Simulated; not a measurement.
# Ir2LiN6Ag3, PBE: a self-consistent calculation at fixed positions

Program: an electronic-structure code (development build), plane waves with its own PAW datasets. The cell is a known structure type with other elements put in, then strained and with its atoms displaced. It was generated, and needn't be a real material.

## Input

Lengths are in Å, energies in eV and positions fractional. Keys for the starting density, mixing and convergence are left out.

```yaml
crystal:
  lattice:
    - [2.577218, 4.550811, -0.06119]
    - [2.863715, -4.716342, 0.021399]
    - [1.899094, 5.8e-05, -6.084415]
  atoms:
    - { symbol: Ir, position: [0.338543, 0.650621, 0.013201] }
    - { symbol: Ir, position: [0.651124, 0.343569, 0.999565] }
    - { symbol: Li, position: [0.001978, 0.999477, 0.99974] }
    - { symbol: "N", position: [0.409704, 0.412353, 0.79893] }
    - { symbol: "N", position: [0.600449, 0.585032, 0.183501] }
    - { symbol: "N", position: [0.714182, 0.058313, 0.842253] }
    - { symbol: "N", position: [0.964349, 0.305823, 0.170129] }
    - { symbol: "N", position: [0.254076, 0.928959, 0.161289] }
    - { symbol: "N", position: [0.055169, 0.723095, 0.838276] }
    - { symbol: Ag, position: [0.851269, 0.167173, 0.504576] }
    - { symbol: Ag, position: [0.160192, 0.818018, 0.497341] }
    - { symbol: Ag, position: [0.492196, 0.499543, 0.518447] }
kpoints:
  mp_grid: { grid: [4, 4, 3], shift: [0.0, 0.5, 0.0] }
magnetization:
  spin_polarized: false
scf:
  occupations: { method: fermi_dirac }
  lower_state_search: "off"
hamiltonian:
  pseudopotentials: { kind: paw }
  xc: pbe
basis:
  ecutwfc: 420
```

## Result

- Free energy: -49139.5044 eV per cell, -4094.9587 eV per atom (its zero depends on the PAW datasets)
- Energy extrapolated to zero smearing: -49139.3660 eV per cell
- Valence electrons: 124
- k-points at the start of the run: 24
- Spin: not polarised

Electrons near each atom are the smooth valence density's integral over a sphere (radii in Å: Ir 1.40, Li 1.40, N 1.02, Ag 1.40). The spheres may overlap, only waves up to 11 Å⁻¹ are summed, and the values aren't ionic charges.

| Atom | Electrons |
|---|---|
| Ir 1 | 16.41 |
| Ir 2 | 16.26 |
| Li 3 | 3.59 |
| N 4 | 5.09 |
| N 5 | 4.90 |
| N 6 | 4.77 |
| N 7 | 4.86 |
| N 8 | 4.76 |
| N 9 | 4.76 |
| Ag 10 | 18.21 |
| Ag 11 | 18.19 |
| Ag 12 | 18.77 |

Long-wave Fourier components of the smooth valence density, as its integral over the cell times exp(-iG·r), in electrons:

| h k l | d, Å | Re | Im |
|---|---|---|---|
| 0 0 1 | 6.070 | -6.32 | 1.02 |
| 0 1 0 | 4.644 | -15.6 | 0.84 |
| 1 -1 0 | 4.627 | -6.81 | 1.01 |
| 1 0 0 | 4.397 | -9.77 | -2.25 |
| 0 1 1 | 4.274 | -8.98 | -0.72 |
| 1 0 1 | 4.126 | -14.5 | -1.26 |
| 1 -1 1 | 3.713 | -8.40 | -0.37 |
| 1 -1 -1 | 3.646 | -8.17 | -4.39 |
| 0 1 -1 | 3.292 | -9.69 | 0.16 |
| 1 0 -1 | 3.179 | -8.79 | 2.77 |
| 0 0 2 | 3.035 | 47.8 | -5.09 |
| 0 1 2 | 2.919 | -7.72 | 5.17 |
| 1 0 2 | 2.886 | -7.71 | 2.33 |
| 1 -2 0 | 2.727 | -30.3 | 2.01 |

This state isn't known to be the ground state.
